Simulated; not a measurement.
# CrF6Mg, PBE +U with spin-orbit coupling: a self-consistent calculation at fixed positions

Program: an electronic-structure code (development build), plane waves with its own PAW datasets. The cell is strained, with displaced atoms. It was generated, and needn't be a real material.

## Input

Lengths are in Å, energies in eV and positions fractional. Keys for the starting density, mixing and convergence are left out.

```yaml
crystal:
  lattice:
    - [4.866531, -0.005711, -0.031831]
    - [-2.438212, 4.333668, 0.031332]
    - [-0.024094, -2.871886, 4.28306]
  atoms:
    - { symbol: Cr, position: [0.976672, 0.992346, 0.012183], spin: 3, spin_axis: [0.99998, -0.00117, -0.00654] }
    - { symbol: F, position: [0.276193, 0.921853, 0.759147] }
    - { symbol: F, position: [0.877667, 0.097525, 0.773447] }
    - { symbol: F, position: [0.659342, 0.537678, 0.776652] }
    - { symbol: F, position: [0.740292, 0.100576, 0.258399] }
    - { symbol: F, position: [0.132764, 0.861878, 0.221154] }
    - { symbol: F, position: [0.34091, 0.463039, 0.243311] }
    - { symbol: Mg, position: [0.494001, 0.004547, 0.512064] }
kpoints:
  mp_grid: { grid: [5, 5, 4], shift: [0.5, 0.5, 0.5] }
magnetization:
  noncollinear: true
  spin_orbit: true
scf:
  occupations: { method: fermi_dirac, width: 0.0656 }
hamiltonian:
  pseudopotentials: { kind: paw_fr }
  xc: pbe
  hubbard:
    projectors: all-electron-ortho-atomic
    sites: [{ species: Cr, l: d, u_eff: 6.87 }]
total_charge: 2
basis:
  ecutwfc: 420
```

## Result

- Free energy: -10155.7651 eV per cell, -1269.4706 eV per atom (its zero depends on the PAW datasets)
- Energy extrapolated to zero smearing: -10155.7430 eV per cell
- Valence electrons: 64
- k-points at the start of the run: 100
- Spin: spinor wavefunctions
- Total spin moment of the cell: about (0.0, 0.0, 0.0) μB

Electrons near each atom are the smooth valence density's integral over a sphere (radii in Å: Cr 1.40, F 0.96, Mg 1.40). The spheres may overlap, only waves up to 11 Å⁻¹ are summed, and the values aren't ionic charges. The spin moments are the program's own, under a smooth weight round each atom that overlaps its neighbours', so an atom can show some of a neighbour's spin and they needn't add up to the total.

| Atom | Electrons | Spin moment (x, y, z), μB |
|---|---|---|
| Cr 1 | 15.55 | 1.03, 0.18, -0.85 |
| F 2 | 6.59 | -0.22, -0.04, 0.18 |
| F 3 | 6.66 | -0.03, 0.00, 0.02 |
| F 4 | 6.66 | -0.02, 0.00, 0.02 |
| F 5 | 6.64 | -0.05, -0.01, 0.04 |
| F 6 | 6.61 | -0.11, -0.02, 0.09 |
| F 7 | 6.58 | -0.14, -0.02, 0.11 |
| Mg 8 | 10.50 | -0.05, -0.01, 0.04 |

Eigenvalues of the Hubbard occupation matrices (spin and orbital together):

- Cr 1 3d: 0.13 0.14 0.19 0.29 0.33 0.37 0.40 0.43 0.63 0.83

Long-wave Fourier components of the smooth valence density, as its integral over the cell times exp(-iG·r), in electrons:

| h k l | d, Å | Re | Im |
|---|---|---|---|
| 0 0 1 | 4.293 | 6.01 | -0.28 |
| 0 1 -1 | 4.096 | 4.04 | 0.19 |
| 1 -1 0 | 4.051 | 4.02 | 0.30 |
| 1 0 0 | 4.017 | 2.96 | 0.98 |
| 0 1 0 | 3.606 | 24.4 | 0.72 |
| 1 0 -1 | 3.553 | 23.9 | 3.10 |
| 1 -1 1 | 3.521 | 23.8 | 0.92 |
| 1 -1 -1 | 2.584 | 10.4 | -0.29 |
| 0 1 -2 | 2.575 | 6.91 | 2.46 |
| 1 0 1 | 2.554 | 9.77 | -0.07 |
| 1 -2 1 | 2.486 | 4.05 | 2.57 |
| 1 1 -1 | 2.481 | -1.01 | 2.93 |
| 2 -1 0 | 2.433 | 2.70 | 4.08 |
| 0 1 1 | 2.221 | 0.21 | 2.19 |

This state isn't known to be the ground state.
